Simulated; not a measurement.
# Lu2V2O8, PBE: a self-consistent calculation at fixed positions

Program: an electronic-structure code (development build), plane waves with its own PAW datasets. The cell is a slab in vacuum. It was generated, and needn't be a real material.

## Input

Lengths are in Å, energies in eV and positions fractional. Keys for the starting density, mixing and convergence are left out.

```yaml
crystal:
  lattice:
    - [5.944296, 0.0, 0.0]
    - [-1.651055, 5.489073, 0.0]
    - [0.0, 0.0, 12.288666]
  atoms:
    - { symbol: Lu, position: [0.469279, 0.017593, 0.234776] }
    - { symbol: Lu, position: [0.077729, 0.421927, 0.139552] }
    - { symbol: V, position: [0.85165, 0.641321, 0.328396] }
    - { symbol: V, position: [0.682022, 0.800221, 0.044422] }
    - { symbol: O, position: [0.115072, 0.758757, 0.264251] }
    - { symbol: O, position: [0.218099, 0.283278, 0.291086] }
    - { symbol: O, position: [0.738876, 0.373564, 0.266539] }
    - { symbol: O, position: [0.876391, 0.62794, 0.053857] }
    - { symbol: O, position: [0.433052, 0.696852, 0.114179] }
    - { symbol: O, position: [0.673721, 0.81832, 0.321275] }
    - { symbol: O, position: [0.810624, 0.067955, 0.10817] }
    - { symbol: O, position: [0.328341, 0.1586, 0.086829] }
kpoints:
  mp_grid: { grid: [3, 4, 1], shift: [0.0, 0.5, 0.0] }
magnetization:
  spin_polarized: false
scf:
  occupations: { method: fermi_dirac }
  lower_state_search: "off"
hamiltonian:
  pseudopotentials: { kind: paw }
  xc: pbe
basis:
  ecutwfc: 420
```

## Result

- Free energy: -39834.7003 eV per cell, -3319.5584 eV per atom (its zero depends on the PAW datasets)
- Energy extrapolated to zero smearing: -39834.5342 eV per cell
- Valence electrons: 124
- k-points at the start of the run: 6
- Spin: not polarised

Electrons near each atom are the smooth valence density's integral over a sphere (radii in Å: Lu 1.40, V 1.40, O 0.95). The spheres may overlap, only waves up to 11 Å⁻¹ are summed, and the values aren't ionic charges.

| Atom | Electrons |
|---|---|
| Lu 1 | 22.97 |
| Lu 2 | 22.92 |
| V 3 | 14.27 |
| V 4 | 14.11 |
| O 5 | 5.73 |
| O 6 | 5.43 |
| O 7 | 5.75 |
| O 8 | 5.69 |
| O 9 | 5.77 |
| O 10 | 5.74 |
| O 11 | 5.72 |
| O 12 | 5.44 |

Long-wave Fourier components of the smooth valence density, as its integral over the cell times exp(-iG·r), in electrons:

| h k l | d, Å | Re | Im |
|---|---|---|---|
| 0 0 1 | 12.289 | 38.5 | -92.8 |
| 0 0 2 | 6.144 | -33.3 | -33.2 |
| 1 0 0 | 5.692 | 0.49 | 7.28 |
| 0 1 0 | 5.489 | -1.01 | 9.29 |
| 1 0 1 | 5.165 | 2.46 | 0.82 |
| 1 0 -1 | 5.165 | 2.73 | -2.28 |
| 0 1 1 | 5.012 | -0.76 | -1.11 |
| 0 1 -1 | 5.012 | -4.10 | 1.50 |
| 1 -1 0 | 4.682 | -17.6 | 6.61 |
| 1 -1 1 | 4.375 | -2.84 | 39.9 |
| 1 -1 -1 | 4.375 | -4.22 | -3.43 |
| 1 0 2 | 4.176 | -4.49 | 5.40 |
| 1 0 -2 | 4.176 | 20.2 | 14.4 |
| 0 0 3 | 4.096 | 2.35 | -0.83 |

This state isn't known to be the ground state.
